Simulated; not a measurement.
# O6Cl2Co2Sr4, a composed functional: a self-consistent calculation at fixed positions

Program: an electronic-structure code (development build), plane waves with its own PAW datasets. The cell is strained, with displaced atoms. It was generated, and needn't be a real material.

## Input

Lengths are in Å, energies in eV and positions fractional. Keys for the starting density, mixing and convergence are left out.

```yaml
crystal:
  lattice:
    - [3.922012, -0.065703, -0.010574]
    - [-0.065703, 3.912573, -0.030137]
    - [-0.038714, -0.110345, 14.405175]
  atoms:
    - { symbol: O, position: [0.271444, 0.728759, 0.221168] }
    - { symbol: O, position: [0.73479, 0.234971, 0.23354] }
    - { symbol: O, position: [0.724232, 0.267495, 0.77395] }
    - { symbol: O, position: [0.229073, 0.75638, 0.775803] }
    - { symbol: Cl, position: [0.277677, 0.275497, 0.42145] }
    - { symbol: Cl, position: [0.767957, 0.79834, 0.588646] }
    - { symbol: Co, position: [0.287573, 0.208518, 0.19925] }
    - { symbol: Co, position: [0.784889, 0.760399, 0.797321] }
    - { symbol: Sr, position: [0.751784, 0.72093, 0.094663] }
    - { symbol: Sr, position: [0.249266, 0.25133, 0.90148] }
    - { symbol: O, position: [0.275644, 0.21522, 0.073055] }
    - { symbol: O, position: [0.713198, 0.742078, 0.931454] }
    - { symbol: Sr, position: [0.761325, 0.754531, 0.335309] }
    - { symbol: Sr, position: [0.238543, 0.259281, 0.657755] }
kpoints:
  mp_grid: { grid: [5, 5, 2], shift: [0.5, 0.5, 0.5] }
magnetization:
  spin_polarized: true
scf:
  occupations: { method: cold, width: 0.0159 }
hamiltonian:
  pseudopotentials: { kind: paw }
  xc: { exchange: rpw86, correlation: vwn5 }
basis:
  ecutwfc: 420
```

## Result

- Free energy: -30593.7258 eV per cell, -2185.2661 eV per atom (its zero depends on the PAW datasets)
- Energy extrapolated to zero smearing: -30593.7258 eV per cell
- Valence electrons: 124
- k-points at the start of the run: 25
- Spin: collinear
- Total spin moment of the cell: about 0.0 μB

Electrons near each atom are the smooth valence density's integral over a sphere (radii in Å: O 0.95, Cl 1.28, Co 1.39, Sr 1.40). The spheres may overlap, only waves up to 11 Å⁻¹ are summed, and the values aren't ionic charges. The spin moments are the program's own, from other spheres that don't overlap.

| Atom | Electrons | Spin moment, μB |
|---|---|---|
| O 1 | 5.72 | 0.00 |
| O 2 | 5.73 | 0.02 |
| O 3 | 5.69 | -0.01 |
| O 4 | 5.75 | 0.03 |
| Cl 5 | 6.30 | 0.00 |
| Cl 6 | 6.34 | -0.01 |
| Co 7 | 17.42 | 0.01 |
| Co 8 | 17.25 | 0.01 |
| Sr 9 | 8.11 | 0.00 |
| Sr 10 | 8.09 | 0.00 |
| O 11 | 5.68 | -0.01 |
| O 12 | 5.65 | -0.01 |
| Sr 13 | 8.12 | 0.00 |
| Sr 14 | 8.10 | 0.00 |

Long-wave Fourier components of the smooth valence density, as its integral over the cell times exp(-iG·r), in electrons:

| h k l | d, Å | Re | Im |
|---|---|---|---|
| 0 0 1 | 14.404 | 18.2 | 0.28 |
| 0 0 2 | 7.202 | -36.0 | -0.99 |
| 0 0 3 | 4.801 | -20.0 | 0.03 |
| 1 0 0 | 3.920 | -2.94 | 0.05 |
| 0 1 0 | 3.911 | 4.13 | 0.32 |
| 0 1 -1 | 3.789 | 18.6 | 3.00 |
| 1 0 -1 | 3.788 | 15.3 | -7.73 |
| 1 0 1 | 3.777 | -19.8 | 7.11 |
| 0 1 1 | 3.759 | -17.2 | -1.03 |
| 0 0 4 | 3.601 | 3.54 | -0.43 |
| 0 1 -2 | 3.459 | 11.9 | 2.11 |
| 1 0 -2 | 3.452 | 14.9 | -3.51 |
| 1 0 2 | 3.435 | -15.7 | 1.36 |
| 0 1 2 | 3.414 | -17.1 | -3.84 |

This state isn't known to be the ground state.
